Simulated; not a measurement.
# Y2Cl2Mo2O8, PBE: a self-consistent calculation at fixed positions

Program: an electronic-structure code (development build), plane waves with its own PAW datasets. The cell is strained, with displaced atoms. It was generated, and needn't be a real material.

## Input

Lengths are in Å, energies in eV and positions fractional. Keys for the starting density, mixing and convergence are left out.

```yaml
crystal:
  lattice:
    - [5.249789, 3.702, 0.03991]
    - [5.27527, -3.73803, 0.039312]
    - [2.02263, -0.007637, -6.681604]
  atoms:
    - { symbol: "Y", position: [0.216479, 0.222239, 0.885082] }
    - { symbol: "Y", position: [0.782061, 0.771006, 0.109924] }
    - { symbol: Cl, position: [0.015, 0.01035, 0.230713] }
    - { symbol: Cl, position: [0.995843, 0.995059, 0.756448] }
    - { symbol: Mo, position: [0.358526, 0.363053, 0.266379] }
    - { symbol: Mo, position: [0.640265, 0.626559, 0.7315] }
    - { symbol: O, position: [0.300397, 0.297661, 0.532257] }
    - { symbol: O, position: [0.704799, 0.712089, 0.459521] }
    - { symbol: O, position: [0.45711, 0.454991, 0.800681] }
    - { symbol: O, position: [0.556268, 0.537226, 0.200577] }
    - { symbol: O, position: [0.509652, 0.882224, 0.848352] }
    - { symbol: O, position: [0.117347, 0.499128, 0.154636] }
    - { symbol: O, position: [0.489239, 0.117604, 0.149588] }
    - { symbol: O, position: [0.878915, 0.510887, 0.845343] }
kpoints:
  mp_grid: { grid: [3, 3, 3], shift: [0.0, 0.5, 0.5] }
magnetization:
  spin_polarized: false
scf:
  occupations: { method: fermi_dirac }
  lower_state_search: "off"
hamiltonian:
  pseudopotentials: { kind: paw }
  xc: pbe
basis:
  ecutwfc: 420
```

## Result

- Free energy: -24322.7809 eV per cell, -1737.3415 eV per atom (its zero depends on the PAW datasets)
- Energy extrapolated to zero smearing: -24322.7809 eV per cell
- Valence electrons: 112
- k-points at the start of the run: 14
- Spin: not polarised

Electrons near each atom are the smooth valence density's integral over a sphere (radii in Å: Y 1.40, Cl 1.28, Mo 1.40, O 0.95). The spheres may overlap, only waves up to 11 Å⁻¹ are summed, and the values aren't ionic charges.

| Atom | Electrons |
|---|---|
| Y 1 | 8.70 |
| Y 2 | 8.71 |
| Cl 3 | 6.23 |
| Cl 4 | 6.23 |
| Mo 5 | 13.96 |
| Mo 6 | 13.94 |
| O 7 | 5.70 |
| O 8 | 5.65 |
| O 9 | 5.70 |
| O 10 | 5.64 |
| O 11 | 5.67 |
| O 12 | 5.77 |
| O 13 | 5.70 |
| O 14 | 5.78 |

Long-wave Fourier components of the smooth valence density, as its integral over the cell times exp(-iG·r), in electrons:

| h k l | d, Å | Re | Im |
|---|---|---|---|
| 0 0 1 | 6.697 | 17.5 | -0.06 |
| 0 1 0 | 6.008 | -17.7 | -0.43 |
| 1 0 0 | 5.971 | -16.2 | 0.14 |
| 1 1 0 | 5.048 | -23.2 | -0.70 |
| 0 1 1 | 4.901 | -4.94 | 0.09 |
| 1 0 1 | 4.879 | -5.40 | 0.05 |
| 1 1 1 | 4.723 | 19.7 | 0.42 |
| 0 1 -1 | 4.139 | 8.96 | 0.15 |
| 1 0 -1 | 4.128 | 10.1 | 0.23 |
| 1 -1 0 | 3.720 | 45.7 | -1.73 |
| 1 1 -1 | 3.575 | -28.7 | -1.35 |
| 0 0 2 | 3.348 | -27.8 | -0.34 |
| 1 -1 -1 | 3.252 | -6.28 | -0.75 |
| 1 -1 1 | 3.252 | -6.29 | -0.53 |

This state isn't known to be the ground state.
